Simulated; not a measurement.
# Zn2As2Na2O10, PBE: a self-consistent calculation at fixed positions

Program: an electronic-structure code (development build), plane waves with its own PAW datasets. The cell is a slab in vacuum. It was generated, and needn't be a real material.

## Input

Lengths are in Å, energies in eV and positions fractional. Keys for the starting density, mixing and convergence are left out.

```yaml
crystal:
  lattice:
    - [6.422163, 0.0, 0.0]
    - [-2.889578, -10.968321, 0.0]
    - [0.0, 0.0, 19.98610679]
  atoms:
    - { symbol: Zn, position: [0.658995, 0.843876, 0.44360899] }
    - { symbol: Zn, position: [0.045348, 0.502662, 0.5642794] }
    - { symbol: As, position: [0.06278, 0.806448, 0.54849532] }
    - { symbol: As, position: [0.548941, 0.31038, 0.54984576] }
    - { symbol: Na, position: [0.209194, 0.634783, 0.40058563] }
    - { symbol: Na, position: [0.692743, 0.158147, 0.41992597] }
    - { symbol: O, position: [0.476342, 0.158982, 0.6093552] }
    - { symbol: O, position: [0.982501, 0.654047, 0.61239369] }
    - { symbol: O, position: [0.803887, 0.020723, 0.4125091] }
    - { symbol: O, position: [0.040533, 0.606485, 0.47767919] }
    - { symbol: O, position: [0.936809, 0.824315, 0.48042552] }
    - { symbol: O, position: [0.722087, 0.43445, 0.56324303] }
    - { symbol: O, position: [0.554611, 0.655553, 0.4550504] }
    - { symbol: O, position: [0.331946, 0.072658, 0.39416455] }
    - { symbol: O, position: [0.41357, 0.842673, 0.38760631] }
    - { symbol: O, position: [0.353472, 0.601654, 0.57309297] }
kpoints:
  mp_grid: { grid: [3, 2, 1], shift: [0.0, 0.5, 0.0] }
magnetization:
  spin_polarized: false
scf:
  occupations: { method: fermi_dirac }
hamiltonian:
  pseudopotentials: { kind: paw }
  xc: pbe
basis:
  ecutwfc: 420
efield:
  axis: 3
  dipole_correction: true
  amplitude: 0.243
```

## Result

- Free energy: -24967.3654 eV per cell, -1560.4603 eV per atom (its zero depends on the PAW datasets)
- Energy extrapolated to zero smearing: -24966.8482 eV per cell
- Valence electrons: 132
- k-points at the start of the run: 3
- Spin: not polarised

Electrons near each atom are the smooth valence density's integral over a sphere (radii in Å: Zn 1.40, As 1.40, Na 1.40, O 0.95). The spheres may overlap, only waves up to 11 Å⁻¹ are summed, and the values aren't ionic charges.

| Atom | Electrons |
|---|---|
| Zn 1 | 11.43 |
| Zn 2 | 11.28 |
| As 3 | 14.51 |
| As 4 | 14.87 |
| Na 5 | 8.67 |
| Na 6 | 8.62 |
| O 7 | 5.30 |
| O 8 | 5.36 |
| O 9 | 5.38 |
| O 10 | 5.42 |
| O 11 | 5.75 |
| O 12 | 5.80 |
| O 13 | 5.27 |
| O 14 | 5.17 |
| O 15 | 5.32 |
| O 16 | 5.22 |

Long-wave Fourier components of the smooth valence density, as its integral over the cell times exp(-iG·r), in electrons:

| h k l | d, Å | Re | Im |
|---|---|---|---|
| 0 0 1 | 19.986 | -117 | -1.26 |
| 0 1 0 | 10.968 | -7.27 | 25.8 |
| 0 0 2 | 9.993 | 78.0 | 0.81 |
| 0 1 1 | 9.616 | 14.6 | -41.1 |
| 0 1 -1 | 9.616 | 1.29 | -6.16 |
| 0 1 2 | 7.387 | -20.8 | 47.8 |
| 0 1 -2 | 7.387 | 2.13 | -11.4 |
| 0 0 3 | 6.662 | -29.2 | 2.14 |
| 1 0 0 | 6.210 | -1.83 | 5.52 |
| 1 -1 0 | 6.113 | -27.3 | -18.8 |
| 1 0 1 | 5.931 | 2.22 | 1.33 |
| 1 0 -1 | 5.931 | -1.78 | -14.7 |
| 1 -1 1 | 5.846 | 42.4 | 17.7 |
| 1 -1 -1 | 5.846 | 1.76 | 16.5 |

This state isn't known to be the ground state.
